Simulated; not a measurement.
# C2OH4F, PBE: a self-consistent calculation at fixed positions

Program: an electronic-structure code (development build), plane waves with its own PAW datasets. The system is an isolated atom, molecule or cluster in a periodic box.

## Input

Lengths are in Å, energies in eV and positions fractional. Keys for the starting density, mixing and convergence are left out.

```yaml
crystal:
  lattice:
    - [9.643377, 0.0, 0.0]
    - [0.0, 11.116765, 0.0]
    - [0.0, 0.0, 10.701981]
  atoms:
    - { symbol: C, position: [0.544824728, 0.414173901, 0.447308568], spin: 1.0 }
    - { symbol: O, position: [0.599515086, 0.508285674, 0.526183215] }
    - { symbol: C, position: [0.489117207, 0.581369008, 0.56011779] }
    - { symbol: H, position: [0.467295614, 0.357539436, 0.502100546] }
    - { symbol: H, position: [0.495006822, 0.446599353, 0.367422011] }
    - { symbol: H, position: [0.524920303, 0.642460564, 0.632577989] }
    - { symbol: F, position: [0.439582699, 0.639335239, 0.460869372] }
    - { symbol: H, position: [0.400484914, 0.528391361, 0.597882062] }
kpoints:
  mp_grid: { grid: [1, 1, 1], shift: [0.0, 0.0, 0.0] }
magnetization:
  spin_polarized: true
scf:
  occupations: { method: fermi_dirac }
hamiltonian:
  pseudopotentials: { kind: paw }
  xc: pbe
basis:
  ecutwfc: 420
```

## Result

- Free energy: -1937.8457 eV per cell, -242.2307 eV per atom (its zero depends on the PAW datasets)
- Energy extrapolated to zero smearing: -1937.8457 eV per cell
- Valence electrons: 25
- k-points at the start of the run: 1
- Spin: collinear
- Total spin moment of the cell: about 1.0 μB

Electrons near each atom are the smooth valence density's integral over a sphere (radii in Å: C 1.06, O 0.95, H 0.66, F 0.96). The spheres may overlap, only waves up to 11 Å⁻¹ are summed, and the values aren't ionic charges. The spin moments are the program's own, from other spheres that don't overlap.

| Atom | Electrons | Spin moment, μB |
|---|---|---|
| C 1 | 4.30 | 0.17 |
| O 2 | 5.95 | 0.02 |
| C 3 | 5.26 | 0.01 |
| H 4 | 0.82 | 0.00 |
| H 5 | 0.94 | 0.01 |
| H 6 | 0.90 | 0.00 |
| F 7 | 6.88 | 0.00 |
| H 8 | 0.87 | 0.00 |

Long-wave Fourier components of the smooth valence density, as its integral over the cell times exp(-iG·r), in electrons:

| h k l | d, Å | Re | Im |
|---|---|---|---|
| 0 1 0 | 11.117 | -19.9 | 5.37 |
| 0 0 1 | 10.702 | -22.6 | -0.06 |
| 1 0 0 | 9.643 | -21.9 | 1.15 |
| 0 1 1 | 7.710 | 17.2 | -5.26 |
| 0 1 -1 | 7.710 | 18.8 | -4.58 |
| 1 1 0 | 7.285 | 19.6 | -6.74 |
| 1 -1 0 | 7.285 | 15.1 | 2.92 |
| 1 0 1 | 7.164 | 19.3 | -0.94 |
| 1 0 -1 | 7.164 | 20.4 | -1.33 |
| 1 1 1 | 6.022 | -16.6 | 5.81 |
| 1 1 -1 | 6.022 | -19.0 | 6.76 |
| 1 -1 1 | 6.022 | -13.9 | -1.77 |
| 1 -1 -1 | 6.022 | -13.2 | -3.33 |
| 0 2 0 | 5.558 | 8.69 | -6.61 |

This state isn't known to be the ground state.
